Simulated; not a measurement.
# GeLiGa, r2SCAN: a self-consistent calculation at fixed positions

Program: an electronic-structure code (development build), plane waves with its own PAW datasets. The cell is a known structure type with other elements put in, then strained and with its atoms displaced. It was generated, and needn't be a real material.

## Input

Lengths are in Å, energies in eV and positions fractional. Keys for the starting density, mixing and convergence are left out.

```yaml
crystal:
  lattice:
    - [-0.12346, 3.235835, 3.26871]
    - [2.997456, -0.035956, 3.181206]
    - [2.911898, 3.062773, 0.049602]
  atoms:
    - { symbol: Ge, position: [0.494533, 0.483157, 0.472007] }
    - { symbol: Li, position: [0.993583, 0.019708, 0.014733] }
    - { symbol: Ga, position: [0.287215, 0.259777, 0.214715] }
kpoints:
  mp_grid: { grid: [5, 5, 5], shift: [0.5, 0.0, 0.0] }
magnetization:
  spin_polarized: false
scf:
  occupations: { method: cold, width: 0.0237 }
  lower_state_search: "off"
hamiltonian:
  pseudopotentials: { kind: paw }
  xc: r2scan
basis:
  ecutwfc: 500
```

## Result

- Free energy: -8298.7541 eV per cell, -2766.2514 eV per atom (its zero depends on the PAW datasets)
- Energy extrapolated to zero smearing: -8298.7541 eV per cell
- Valence electrons: 30
- k-points at the start of the run: 63
- Spin: not polarised

Electrons near each atom are the smooth valence density's integral over a sphere (radii in Å: Ge 1.40, Li 1.40, Ga 1.40). The spheres may overlap, only waves up to 11 Å⁻¹ are summed, and the values aren't ionic charges.

| Atom | Electrons |
|---|---|
| Ge 1 | 12.85 |
| Li 2 | 2.61 |
| Ga 3 | 12.03 |

Long-wave Fourier components of the smooth valence density, as the integral over the cell of the density times exp(-iG·r), in electrons:

| h k l | d, Å | Re | Im |
|---|---|---|---|
| 1 0 0 | 3.755 | -11.2 | -10.1 |
| 0 1 0 | 3.624 | -9.25 | -11.3 |
| 1 1 1 | 3.558 | -7.44 | 6.21 |
| 0 0 1 | 3.489 | -6.23 | -11.6 |
| 1 1 0 | 3.198 | 2.80 | 3.96 |
| 1 0 1 | 3.160 | 2.25 | 2.08 |
| 0 1 1 | 3.011 | 2.06 | 0.82 |
| 2 1 1 | 2.297 | 16.4 | 0.22 |
| 1 -1 0 | 2.257 | 17.0 | -1.62 |
| 1 0 -1 | 2.203 | 16.0 | -4.19 |
| 0 1 -1 | 2.201 | 16.5 | -2.68 |
| 1 2 1 | 2.181 | 15.8 | 1.70 |
| 1 1 2 | 2.110 | 15.2 | 4.19 |
| 2 0 1 | 1.961 | -3.78 | 4.83 |

This state isn't known to be the ground state.
